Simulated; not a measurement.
# YGe2In2, PBE: a self-consistent calculation at fixed positions

Program: an electronic-structure code (development build), plane waves with its own PAW datasets. The cell is a known structure type with other elements put in, then strained and with its atoms displaced. It was generated, and needn't be a real material.

## Input

Lengths are in Å, energies in eV and positions fractional. Keys for the starting density, mixing and convergence are left out.

```yaml
crystal:
  lattice:
    - [2.21568, 3.883503, -0.038501]
    - [-2.321214, 3.944433, 0.038231]
    - [-0.133288, -0.00027, 7.764691]
  atoms:
    - { symbol: "Y", position: [0.986247, 0.973996, 0.9946] }
    - { symbol: Ge, position: [0.332709, 0.352381, 0.262551] }
    - { symbol: Ge, position: [0.685819, 0.653851, 0.736786] }
    - { symbol: In, position: [0.310662, 0.369103, 0.639734] }
    - { symbol: In, position: [0.664363, 0.671871, 0.347199] }
kpoints:
  mp_grid: { grid: [5, 5, 3], shift: [0.0, 0.0, 0.0] }
magnetization:
  spin_polarized: false
scf:
  occupations: { method: fermi_dirac, width: 0.0117 }
  lower_state_search: "off"
hamiltonian:
  pseudopotentials: { kind: paw }
  xc: pbe
basis:
  ecutwfc: 420
```

## Result

- Free energy: -23634.8776 eV per cell, -4726.9755 eV per atom (its zero depends on the PAW datasets)
- Energy extrapolated to zero smearing: -23634.8765 eV per cell
- Valence electrons: 65
- k-points at the start of the run: 38
- Spin: not polarised

Electrons near each atom are the smooth valence density's integral over a sphere (radii in Å: Y 1.40, Ge 1.40, In 1.40). The spheres may overlap, only waves up to 11 Å⁻¹ are summed, and the values aren't ionic charges.

| Atom | Electrons |
|---|---|
| Y 1 | 8.67 |
| Ge 2 | 12.92 |
| Ge 3 | 12.92 |
| In 4 | 11.49 |
| In 5 | 11.50 |

Long-wave Fourier components of the smooth valence density, as its integral over the cell times exp(-iG·r), in electrons:

| h k l | d, Å | Re | Im |
|---|---|---|---|
| 0 0 1 | 7.761 | -6.90 | -0.27 |
| 0 1 0 | 3.970 | -17.0 | 2.74 |
| 1 1 0 | 3.913 | -12.5 | 2.91 |
| 0 0 2 | 3.881 | -20.0 | -0.03 |
| 1 0 0 | 3.878 | -11.3 | 0.53 |
| 0 1 1 | 3.577 | 7.04 | 0.01 |
| 1 0 -1 | 3.511 | 18.0 | -1.14 |
| 1 1 -1 | 3.495 | 4.90 | 1.21 |
| 1 1 1 | 3.493 | 18.0 | 0.31 |
| 0 1 -1 | 3.493 | 19.0 | 1.25 |
| 1 0 1 | 3.429 | 4.38 | 3.69 |
| 0 1 2 | 2.817 | 8.84 | 1.32 |
| 1 0 -2 | 2.784 | 24.0 | -0.30 |
| 1 1 -2 | 2.756 | 5.58 | 1.28 |

This state isn't known to be the ground state.
